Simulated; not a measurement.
# H8Cl2N4Zn, revPBE: a self-consistent calculation at fixed positions

Program: an electronic-structure code (development build), plane waves with its own PAW datasets. The cell is disordered. It was generated, and needn't be a real material.

## Input

Lengths are in Å, energies in eV and positions fractional. Keys for the starting density, mixing and convergence are left out.

```yaml
crystal:
  lattice:
    - [4.865491, 0.397988, 0.750732]
    - [-0.939334, 6.302428, -0.349704]
    - [0.001182, -0.63546, 4.69275]
  atoms:
    - { symbol: H, position: [0.642294, 0.19871, 0.329753] }
    - { symbol: H, position: [0.660801, 0.102545, 0.821717] }
    - { symbol: H, position: [0.020355, 0.685946, 0.48273] }
    - { symbol: H, position: [0.487649, 0.246928, 0.084395] }
    - { symbol: Cl, position: [0.186089, 0.063287, 0.837211] }
    - { symbol: Cl, position: [0.595331, 0.880269, 0.429878] }
    - { symbol: "N", position: [0.395943, 0.566803, 0.125179] }
    - { symbol: "N", position: [0.695842, 0.632285, 0.742193] }
    - { symbol: "N", position: [0.125928, 0.678516, 0.853749] }
    - { symbol: "N", position: [0.822392, 0.464159, 0.072354] }
    - { symbol: H, position: [0.398164, 0.423373, 0.738292] }
    - { symbol: H, position: [0.678503, 0.326721, 0.728685] }
    - { symbol: H, position: [0.782886, 0.018225, 0.065025] }
    - { symbol: H, position: [0.491042, 0.912874, 0.00771] }
    - { symbol: Zn, position: [0.086518, 0.308496, 0.420156] }
kpoints:
  mp_grid: { grid: [4, 3, 4], shift: [0.5, 0.0, 0.5] }
magnetization:
  spin_polarized: false
scf:
  occupations: { method: fermi_dirac, width: 0.0149 }
  lower_state_search: "off"
hamiltonian:
  pseudopotentials: { kind: paw }
  xc: revpbe
basis:
  ecutwfc: 420
```

## Result

- Free energy: -7126.6152 eV per cell, -475.1077 eV per atom (its zero depends on the PAW datasets)
- Energy extrapolated to zero smearing: -7126.6137 eV per cell
- Valence electrons: 54
- k-points at the start of the run: 24
- Spin: not polarised

Electrons near each atom are the smooth valence density's integral over a sphere (radii in Å: H 0.66, Cl 1.28, N 1.02, Zn 1.40). The spheres may overlap, only waves up to 11 Å⁻¹ are summed, and the values aren't ionic charges.

| Atom | Electrons |
|---|---|
| H 1 | 0.50 |
| H 2 | 0.49 |
| H 3 | 0.42 |
| H 4 | 0.45 |
| Cl 5 | 6.10 |
| Cl 6 | 6.06 |
| N 7 | 4.18 |
| N 8 | 4.18 |
| N 9 | 4.16 |
| N 10 | 4.17 |
| H 11 | 0.46 |
| H 12 | 0.47 |
| H 13 | 0.45 |
| H 14 | 0.43 |
| Zn 15 | 10.72 |

Long-wave Fourier components of the smooth valence density, as its integral over the cell times exp(-iG·r), in electrons:

| h k l | d, Å | Re | Im |
|---|---|---|---|
| 0 1 0 | 6.262 | -6.54 | -2.29 |
| 1 0 0 | 4.885 | 3.84 | -2.76 |
| 0 0 1 | 4.613 | -0.58 | 0.82 |
| 0 1 -1 | 4.079 | 2.95 | 2.26 |
| 1 -1 0 | 3.946 | 1.30 | 7.53 |
| 1 1 0 | 3.763 | -8.57 | -9.81 |
| 1 0 1 | 3.593 | -2.67 | 0.95 |
| 0 1 1 | 3.433 | -8.03 | 8.31 |
| 1 -1 1 | 3.383 | 9.17 | -9.64 |
| 1 0 -1 | 3.157 | -3.66 | -0.16 |
| 0 2 0 | 3.131 | -1.20 | -0.14 |
| 1 1 -1 | 2.928 | 10.7 | 0.34 |
| 1 1 1 | 2.905 | 10.1 | 5.62 |
| 0 2 -1 | 2.837 | 0.73 | -10.9 |

This state isn't known to be the ground state.
